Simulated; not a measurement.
# Ag5Eu, HSE06: a self-consistent calculation at fixed positions

Program: an electronic-structure code (development build), plane waves with its own PAW datasets. The cell is a known structure type with other elements put in, at an estimated volume. It was generated, and needn't be a real material.

## Input

Lengths are in Å, energies in eV and positions fractional. Keys for the starting density, mixing and convergence are left out.

```yaml
crystal:
  lattice:
    - [5.650094, 0.0, 0.0]
    - [-2.825047, 4.89313, 0.0]
    - [0.0, 0.0, 4.588232]
  atoms:
    - { symbol: Ag, position: [0.5, 0.0, 0.5] }
    - { symbol: Ag, position: [0.5, 0.5, 0.5] }
    - { symbol: Ag, position: [0.0, 0.5, 0.5] }
    - { symbol: Eu, position: [0.0, 0.0, 0.0] }
    - { symbol: Ag, position: [0.3333, 0.6667, 0.0] }
    - { symbol: Ag, position: [0.6666, 0.3333, 0.0] }
kpoints:
  mp_grid: { grid: [2, 2, 2], shift: [0, 0, 0] }
magnetization:
  spin_polarized: false
scf:
  occupations: { method: fermi_dirac }
hamiltonian:
  pseudopotentials: { kind: paw }
  xc: hse06
basis:
  ecutwfc: 420
```

## Result

The hybrid ran on the mesh above. Its free energy and density were then corrected to a 4×4×4 mesh, by adding the change that a PBE run showed between the two meshes.

- Free energy: -46730.1875 eV per cell, -7788.3646 eV per atom (its zero depends on the PAW datasets)
- Valence electrons: 112
- Spin: not polarised

Electrons near each atom are the smooth valence density's integral over a sphere (radii in Å: Ag 1.40, Eu 1.40). The spheres may overlap, only waves up to 11 Å⁻¹ are summed, and the values aren't ionic charges.

| Atom | Electrons |
|---|---|
| Ag 1 | 18.16 |
| Ag 2 | 18.16 |
| Ag 3 | 18.16 |
| Eu 4 | 14.44 |
| Ag 5 | 18.15 |
| Ag 6 | 18.15 |

Long-wave Fourier components of the smooth valence density, as its integral over the cell times exp(-iG·r), in electrons:

| h k l | d, Å | Re | Im |
|---|---|---|---|
| 0 1 0 | 4.893 | -19.3 | 0.00 |
| 1 0 0 | 4.893 | -19.3 | -0.01 |
| 1 -1 0 | 4.893 | -19.3 | -0.01 |
| 0 0 1 | 4.588 | -3.09 | 0.00 |
| 0 1 1 | 3.347 | 10.4 | 0.00 |
| 0 1 -1 | 3.347 | 10.4 | 0.00 |
| 1 0 1 | 3.347 | 10.4 | 0.00 |
| 1 0 -1 | 3.347 | 10.4 | 0.00 |
| 1 -1 1 | 3.347 | 10.4 | 0.00 |
| 1 -1 -1 | 3.347 | 10.4 | 0.00 |
| 1 1 0 | 2.825 | 20.9 | 0.01 |
| 1 -2 0 | 2.825 | 20.9 | 0.01 |
| 2 -1 0 | 2.825 | 20.9 | 0.02 |
| 0 2 0 | 2.447 | 28.9 | 0.00 |

A later search on this cell and these settings reached a state 27 meV per atom lower, so the state above isn't the ground state.
